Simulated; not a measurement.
# DySi2Ga2, r2SCAN: a self-consistent calculation at fixed positions

Program: an electronic-structure code (development build), plane waves with its own PAW datasets. The cell is a known structure type with other elements put in, at an estimated volume. It was generated, and needn't be a real material.

## Input

Lengths are in Å, energies in eV and positions fractional. Keys for the starting density, mixing and convergence are left out.

```yaml
crystal:
  lattice:
    - [2.104775, 3.645575, 0.0]
    - [-2.104775, 3.645575, 0.0]
    - [0.0, 0.0, 7.308569]
  atoms:
    - { symbol: Dy, position: [0.0, 0.0, 0.0] }
    - { symbol: Si, position: [0.33333, 0.33334, 0.2617] }
    - { symbol: Si, position: [0.66667, 0.66666, 0.7383] }
    - { symbol: Ga, position: [0.33333, 0.33334, 0.6298] }
    - { symbol: Ga, position: [0.66667, 0.66666, 0.3702] }
kpoints:
  mp_grid: { grid: [5, 5, 3], shift: [0.0, 0.0, 0.0] }
magnetization:
  spin_polarized: false
scf:
  occupations: { method: fermi_dirac }
  lower_state_search: standard
hamiltonian:
  pseudopotentials: { kind: paw }
  xc: r2scan
basis:
  ecutwfc: 500
```

## Result

- Free energy: -19473.5769 eV per cell, -3894.7154 eV per atom (its zero depends on the PAW datasets)
- Energy extrapolated to zero smearing: -19473.3922 eV per cell
- Valence electrons: 54
- k-points at the start of the run: 12
- Spin: not polarised

Electrons near each atom are the smooth valence density's integral over a sphere (radii in Å: Dy 1.40, Si 1.40, Ga 1.40). The spheres may overlap, only waves up to 11 Å⁻¹ are summed, and the values aren't ionic charges.

| Atom | Electrons |
|---|---|
| Dy 1 | 17.76 |
| Si 2 | 3.34 |
| Si 3 | 3.34 |
| Ga 4 | 12.03 |
| Ga 5 | 12.03 |

Long-wave Fourier components of the smooth valence density, as its integral over the cell times exp(-iG·r), in electrons:

| h k l | d, Å | Re | Im |
|---|---|---|---|
| 0 0 1 | 7.309 | 1.09 | 0.00 |
| 0 0 2 | 3.654 | 9.58 | 0.00 |
| 0 1 0 | 3.646 | 2.53 | 0.00 |
| 1 0 0 | 3.646 | 2.53 | 0.00 |
| 1 1 0 | 3.646 | 2.53 | 0.00 |
| 0 1 1 | 3.262 | 29.5 | 0.00 |
| 0 1 -1 | 3.262 | 10.3 | 0.00 |
| 1 0 1 | 3.262 | 29.5 | 0.00 |
| 1 0 -1 | 3.262 | 10.3 | 0.00 |
| 1 1 1 | 3.262 | 10.3 | 0.00 |
| 1 1 -1 | 3.262 | 29.5 | 0.00 |
| 0 1 2 | 2.581 | -1.85 | 0.00 |
| 0 1 -2 | 2.581 | 26.6 | 0.00 |
| 1 0 2 | 2.581 | -1.85 | 0.00 |

This state isn't known to be the ground state.
